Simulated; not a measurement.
# As2Fe2Li2P, PBE: a self-consistent calculation at fixed positions

Program: an electronic-structure code (development build), plane waves with its own PAW datasets. The cell is a crystal's, with a point defect. It was generated, and needn't be a real material.

## Input

Lengths are in Å, energies in eV and positions fractional. Keys for the starting density, mixing and convergence are left out.

```yaml
crystal:
  lattice:
    - [3.92399, -0.01213, -0.019856]
    - [-0.01213, 3.926986, 0.002763]
    - [-0.03328, 0.004631, 6.528398]
  atoms:
    - { symbol: As, position: [0.242124, 0.283786, 0.258358] }
    - { symbol: As, position: [0.745401, 0.752743, 0.785009] }
    - { symbol: Fe, position: [0.730452, 0.248805, 0.009727] }
    - { symbol: Fe, position: [0.211099, 0.741477, 0.991527] }
    - { symbol: Li, position: [0.246629, 0.208864, 0.64142] }
    - { symbol: Li, position: [0.751314, 0.778383, 0.327915] }
    - { symbol: P, position: [0.240446, 0.760648, 0.506529] }
kpoints:
  mp_grid: { grid: [5, 5, 3], shift: [0.5, 0.0, 0.5] }
magnetization:
  spin_polarized: false
scf:
  occupations: { method: fermi_dirac }
  lower_state_search: "off"
hamiltonian:
  pseudopotentials: { kind: paw }
  xc: pbe
basis:
  ecutwfc: 420
```

## Result

- Free energy: -19836.9821 eV per cell, -2833.8546 eV per atom (its zero depends on the PAW datasets)
- Energy extrapolated to zero smearing: -19836.8319 eV per cell
- Valence electrons: 73
- k-points at the start of the run: 38
- Spin: not polarised

Electrons near each atom are the smooth valence density's integral over a sphere (radii in Å: As 1.40, Fe 1.40, Li 1.40, P 1.39). The spheres may overlap, only waves up to 11 Å⁻¹ are summed, and the values aren't ionic charges.

| Atom | Electrons |
|---|---|
| As 1 | 14.19 |
| As 2 | 14.32 |
| Fe 3 | 15.68 |
| Fe 4 | 15.75 |
| Li 5 | 3.45 |
| Li 6 | 3.17 |
| P 7 | 4.72 |

Long-wave Fourier components of the smooth valence density, as its integral over the cell times exp(-iG·r), in electrons:

| h k l | d, Å | Re | Im |
|---|---|---|---|
| 0 0 1 | 6.528 | 24.9 | -0.54 |
| 0 1 0 | 3.927 | -1.70 | 3.08 |
| 1 0 0 | 3.924 | 2.05 | -2.47 |
| 1 0 -1 | 3.378 | 17.7 | 6.35 |
| 0 1 1 | 3.367 | -20.3 | 3.43 |
| 0 1 -1 | 3.363 | 18.2 | -1.55 |
| 1 0 1 | 3.348 | -15.2 | 5.17 |
| 0 0 2 | 3.264 | 4.39 | 4.98 |
| 1 -1 0 | 2.784 | -0.85 | -0.79 |
| 1 1 0 | 2.767 | 0.36 | 5.89 |
| 1 -1 -1 | 2.569 | -22.1 | -2.82 |
| 1 -1 1 | 2.554 | -17.0 | -2.96 |
| 1 1 -1 | 2.553 | 17.1 | 4.23 |
| 1 1 1 | 2.542 | 21.3 | 4.70 |

This state isn't known to be the ground state.
